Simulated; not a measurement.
# Nd2Si4Fe2, r2SCAN: a self-consistent calculation at fixed positions

Program: an electronic-structure code (development build), plane waves with its own PAW datasets. The cell is a crystal's, with a point defect. It was generated, and needn't be a real material.

## Input

Lengths are in Å, energies in eV and positions fractional. Keys for the starting density, mixing and convergence are left out.

```yaml
crystal:
  lattice:
    - [3.906, 0.067193, -0.064864]
    - [1.813248, -8.579811, 0.177076]
    - [0.063624, 0.098807, -3.967978]
  atoms:
    - { symbol: Nd, position: [0.097464, 0.792053, 0.757249] }
    - { symbol: Nd, position: [0.887807, 0.203255, 0.236411] }
    - { symbol: Si, position: [0.74569, 0.497572, 0.746878] }
    - { symbol: Fe, position: [0.245265, 0.509733, 0.261631] }
    - { symbol: Si, position: [0.457851, 0.075608, 0.744742] }
    - { symbol: Si, position: [0.547294, 0.917793, 0.253591] }
    - { symbol: Fe, position: [0.318321, 0.360013, 0.76412] }
    - { symbol: Si, position: [0.67739, 0.645794, 0.248227] }
kpoints:
  mp_grid: { grid: [5, 2, 5], shift: [0.0, 0.5, 0.0] }
magnetization:
  spin_polarized: false
scf:
  occupations: { method: gaussian, width: 0.276 }
  lower_state_search: standard
hamiltonian:
  pseudopotentials: { kind: paw }
  xc: r2scan
basis:
  ecutwfc: 500
```

## Result

- Free energy: -26215.5610 eV per cell, -3276.9451 eV per atom (its zero depends on the PAW datasets)
- Energy extrapolated to zero smearing: -26215.1163 eV per cell
- Valence electrons: 76
- k-points at the start of the run: 25
- Spin: not polarised

Electrons near each atom are the smooth valence density's integral over a sphere (radii in Å: Nd 1.40, Si 1.40, Fe 1.40). The spheres may overlap, only waves up to 11 Å⁻¹ are summed, and the values aren't ionic charges.

| Atom | Electrons |
|---|---|
| Nd 1 | 11.66 |
| Nd 2 | 11.58 |
| Si 3 | 3.78 |
| Fe 4 | 16.10 |
| Si 5 | 3.60 |
| Si 6 | 3.68 |
| Fe 7 | 16.14 |
| Si 8 | 3.99 |

Long-wave Fourier components of the smooth valence density, as the integral over the cell of the density times exp(-iG·r), in electrons:

| h k l | d, Å | Re | Im |
|---|---|---|---|
| 0 1 0 | 8.602 | -17.6 | -7.95 |
| 0 2 0 | 4.301 | -1.01 | 9.20 |
| 0 0 1 | 3.963 | 1.22 | 0.02 |
| 1 0 0 | 3.833 | 4.03 | -20.5 |
| 1 1 0 | 3.780 | 4.10 | 21.9 |
| 0 1 -1 | 3.667 | 2.44 | -4.94 |
| 0 1 1 | 3.535 | -1.36 | 2.53 |
| 1 -1 0 | 3.276 | 4.64 | 13.4 |
| 1 2 0 | 3.179 | 4.89 | -13.6 |
| 0 2 -1 | 2.987 | 16.9 | 13.2 |
| 0 3 0 | 2.867 | -10.1 | -3.39 |
| 0 2 1 | 2.847 | -19.8 | -11.1 |
| 1 0 1 | 2.814 | 6.87 | -4.09 |
| 1 1 1 | 2.763 | -5.75 | -5.11 |

This state isn't known to be the ground state. Spin polarisation was switched off, and a magnetic state may lie much lower.
